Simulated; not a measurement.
# LaBiNd2Cu2Ga6, PBE: a self-consistent calculation at fixed positions

Program: an electronic-structure code (development build), plane waves with its own PAW datasets. The cell is a stack of two films. It was generated, and needn't be a real material.

## Input

Lengths are in Å, energies in eV and positions fractional. Keys for the starting density, mixing and convergence are left out.

```yaml
crystal:
  lattice:
    - [4.54723, 0.065237, -0.055757]
    - [-0.065237, -4.484233, 0.004854]
    - [-0.169849, -0.014785, 13.323263]
  atoms:
    - { symbol: La, position: [0.101127, 0.112178, 0.132636] }
    - { symbol: Bi, position: [0.600397, 0.599955, 0.132318] }
    - { symbol: Nd, position: [0.779953, 0.181201, 0.597506] }
    - { symbol: Nd, position: [0.295333, 0.667683, 0.950149] }
    - { symbol: Cu, position: [0.290909, 0.679181, 0.517227] }
    - { symbol: Cu, position: [0.785209, 0.193717, 0.865957] }
    - { symbol: Ga, position: [0.778678, 0.170255, 0.323497] }
    - { symbol: Ga, position: [0.287611, 0.66768, 0.672818] }
    - { symbol: Ga, position: [0.788799, 0.697414, 0.423523] }
    - { symbol: Ga, position: [0.287306, 0.169916, 0.771324] }
    - { symbol: Ga, position: [0.297565, 0.170148, 0.42174] }
    - { symbol: Ga, position: [0.790507, 0.667979, 0.774809] }
kpoints:
  mp_grid: { grid: [4, 4, 2], shift: [0.5, 0.0, 0.0] }
magnetization:
  spin_polarized: false
scf:
  occupations: { method: fermi_dirac }
  lower_state_search: "off"
hamiltonian:
  pseudopotentials: { kind: paw }
  xc: pbe
basis:
  ecutwfc: 420
```

## Result

- Free energy: -69256.5573 eV per cell, -5771.3798 eV per atom (its zero depends on the PAW datasets)
- Energy extrapolated to zero smearing: -69255.8836 eV per cell
- Valence electrons: 170
- k-points at the start of the run: 16
- Spin: not polarised

Electrons near each atom are the smooth valence density's integral over a sphere (radii in Å: La 1.40, Bi 1.40, Nd 1.40, Cu 1.40, Ga 1.40). The spheres may overlap, only waves up to 11 Å⁻¹ are summed, and the values aren't ionic charges.

| Atom | Electrons |
|---|---|
| La 1 | 8.28 |
| Bi 2 | 13.10 |
| Nd 3 | 11.50 |
| Nd 4 | 11.59 |
| Cu 5 | 18.84 |
| Cu 6 | 18.44 |
| Ga 7 | 12.05 |
| Ga 8 | 12.43 |
| Ga 9 | 12.00 |
| Ga 10 | 12.10 |
| Ga 11 | 11.99 |
| Ga 12 | 12.09 |

Long-wave Fourier components of the smooth valence density, as its integral over the cell times exp(-iG·r), in electrons:

| h k l | d, Å | Re | Im |
|---|---|---|---|
| 0 0 1 | 13.320 | -18.0 | 22.6 |
| 0 0 2 | 6.660 | 3.54 | 14.4 |
| 1 0 0 | 4.545 | -6.01 | 3.18 |
| 0 1 0 | 4.483 | -4.56 | 1.78 |
| 0 0 3 | 4.440 | -25.5 | -18.9 |
| 1 0 -1 | 4.334 | -6.60 | 11.0 |
| 1 0 1 | 4.269 | 8.88 | 14.3 |
| 0 1 1 | 4.251 | -2.90 | -12.9 |
| 0 1 -1 | 4.247 | 1.72 | -6.87 |
| 1 0 -2 | 3.798 | 14.7 | -28.9 |
| 0 1 2 | 3.722 | 14.0 | 34.0 |
| 0 1 -2 | 3.716 | -30.7 | 5.77 |
| 1 0 2 | 3.711 | -26.0 | -12.5 |
| 0 0 4 | 3.330 | -14.8 | 1.91 |

This state isn't known to be the ground state.
